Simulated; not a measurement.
# K3SbF6, PBE with spin-orbit coupling: a self-consistent calculation at fixed positions

Program: an electronic-structure code (development build), plane waves with its own PAW datasets. The cell is a known structure type with other elements put in, then strained and with its atoms displaced. It was generated, and needn't be a real material.

## Input

Lengths are in Å, energies in eV and positions fractional. Keys for the starting density, mixing and convergence are left out.

```yaml
crystal:
  lattice:
    - [-0.027508, 4.398925, 4.513615]
    - [4.47021, -0.034893, 4.521]
    - [4.343451, 4.279551, 0.091865]
  atoms:
    - { symbol: K, position: [0.275508, 0.274334, 0.227847] }
    - { symbol: K, position: [0.772975, 0.723947, 0.759133] }
    - { symbol: K, position: [0.01211, 0.975676, 0.033078] }
    - { symbol: Sb, position: [0.510432, 0.507164, 0.488825] }
    - { symbol: F, position: [0.684273, 0.27265, 0.304494] }
    - { symbol: F, position: [0.311257, 0.698364, 0.303222] }
    - { symbol: F, position: [0.296651, 0.71616, 0.689954] }
    - { symbol: F, position: [0.705621, 0.300226, 0.746431] }
    - { symbol: F, position: [0.260249, 0.285224, 0.752318] }
    - { symbol: F, position: [0.678527, 0.70153, 0.305514] }
kpoints:
  mp_grid: { grid: [4, 4, 4], shift: [0.0, 0.5, 0.0] }
magnetization:
  noncollinear: true
  spin_orbit: true
scf:
  occupations: { method: cold, width: 0.0814 }
hamiltonian:
  pseudopotentials: { kind: paw_fr }
  xc: pbe
basis:
  ecutwfc: 420
```

## Result

- Free energy: -15950.3556 eV per cell, -1595.0356 eV per atom (its zero depends on the PAW datasets)
- Energy extrapolated to zero smearing: -15950.3556 eV per cell
- Valence electrons: 84
- k-points at the start of the run: 32
- Spin: spinor wavefunctions, with every site's spin moment under 0.01 μB

Electrons near each atom are the smooth valence density's integral over a sphere (radii in Å: K 1.40, Sb 1.40, F 0.96). The spheres may overlap, only waves up to 11 Å⁻¹ are summed, and the values aren't ionic charges.

| Atom | Electrons |
|---|---|
| K 1 | 7.82 |
| K 2 | 7.82 |
| K 3 | 7.92 |
| Sb 4 | 16.08 |
| F 5 | 6.80 |
| F 6 | 6.96 |
| F 7 | 6.84 |
| F 8 | 6.76 |
| F 9 | 6.72 |
| F 10 | 7.01 |

Long-wave Fourier components of the smooth valence density, as its integral over the cell times exp(-iG·r), in electrons:

| h k l | d, Å | Re | Im |
|---|---|---|---|
| 0 1 0 | 5.163 | -16.9 | 1.00 |
| 1 0 0 | 5.153 | -16.9 | -0.40 |
| 1 1 1 | 5.107 | -13.2 | -0.59 |
| 0 0 1 | 4.968 | -12.5 | -1.31 |
| 1 1 0 | 4.470 | 19.3 | -0.73 |
| 0 1 1 | 4.418 | 18.7 | -4.90 |
| 1 0 1 | 4.354 | 18.9 | 2.97 |
| 1 2 1 | 3.179 | 16.0 | -6.26 |
| 1 -1 0 | 3.158 | 17.0 | -1.16 |
| 2 1 1 | 3.150 | 16.9 | -2.56 |
| 1 0 -1 | 3.107 | 17.3 | -5.45 |
| 0 1 -1 | 3.089 | 15.1 | -3.05 |
| 1 1 2 | 3.047 | 15.7 | -1.14 |
| 2 2 1 | 2.709 | 0.04 | 4.25 |

This state isn't known to be the ground state.
